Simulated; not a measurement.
# Ge2Hf2S2AuMg, PBE: a self-consistent calculation at fixed positions

Program: an electronic-structure code (development build), plane waves with its own PAW datasets. The cell is a stack of two films. It was generated, and needn't be a real material.

## Input

Lengths are in Å, energies in eV and positions fractional. Keys for the starting density, mixing and convergence are left out.

```yaml
crystal:
  lattice:
    - [3.490913, -0.029429, 0.007134]
    - [-0.029429, 3.380627, -0.016506]
    - [0.025705, -0.059474, 11.99718]
  atoms:
    - { symbol: Ge, position: [0.795607, 0.178842, 0.371111] }
    - { symbol: Ge, position: [0.335763, 0.640206, 0.352403] }
    - { symbol: Hf, position: [0.798519, 0.721162, 0.5368] }
    - { symbol: Hf, position: [0.19827, 0.134705, 0.156885] }
    - { symbol: S, position: [0.675871, 0.664101, 0.095427] }
    - { symbol: S, position: [0.272651, 0.261626, 0.609643] }
    - { symbol: Au, position: [0.18274, 0.96175, 0.938118] }
    - { symbol: Mg, position: [0.6568, 0.463277, 0.799196] }
kpoints:
  mp_grid: { grid: [5, 5, 2], shift: [0.0, 0.5, 0.0] }
magnetization:
  spin_polarized: false
scf:
  occupations: { method: fermi_dirac }
  lower_state_search: "off"
hamiltonian:
  pseudopotentials: { kind: paw }
  xc: pbe
basis:
  ecutwfc: 420
```

## Result

- Free energy: -56914.1204 eV per cell, -7114.2650 eV per atom (its zero depends on the PAW datasets)
- Energy extrapolated to zero smearing: -56914.0822 eV per cell
- Valence electrons: 121
- k-points at the start of the run: 26
- Spin: not polarised

Electrons near each atom are the smooth valence density's integral over a sphere (radii in Å: Ge 1.40, Hf 1.40, S 1.32, Au 1.40, Mg 1.40). The spheres may overlap, only waves up to 11 Å⁻¹ are summed, and the values aren't ionic charges.

| Atom | Electrons |
|---|---|
| Ge 1 | 13.60 |
| Ge 2 | 13.48 |
| Hf 3 | 24.30 |
| Hf 4 | 24.16 |
| S 5 | 5.64 |
| S 6 | 5.57 |
| Au 7 | 17.87 |
| Mg 8 | 8.84 |

Long-wave Fourier components of the smooth valence density, as its integral over the cell times exp(-iG·r), in electrons:

| h k l | d, Å | Re | Im |
|---|---|---|---|
| 0 0 1 | 11.997 | -7.89 | -19.4 |
| 0 0 2 | 5.998 | 14.9 | 0.62 |
| 0 0 3 | 3.999 | -16.6 | 6.19 |
| 1 0 0 | 3.490 | 8.70 | -4.90 |
| 0 1 0 | 3.380 | 10.4 | 3.98 |
| 1 0 1 | 3.355 | -14.8 | -35.8 |
| 1 0 -1 | 3.348 | 18.3 | -29.9 |
| 0 1 -1 | 3.262 | 30.9 | -6.56 |
| 0 1 1 | 3.245 | 6.74 | -27.1 |
| 1 0 2 | 3.022 | 4.48 | 4.33 |
| 1 0 -2 | 3.012 | 15.3 | 18.1 |
| 0 0 4 | 2.999 | -21.2 | -5.11 |
| 0 1 -2 | 2.957 | 11.5 | 27.5 |
| 0 1 2 | 2.933 | 3.10 | 16.4 |

This state isn't known to be the ground state.
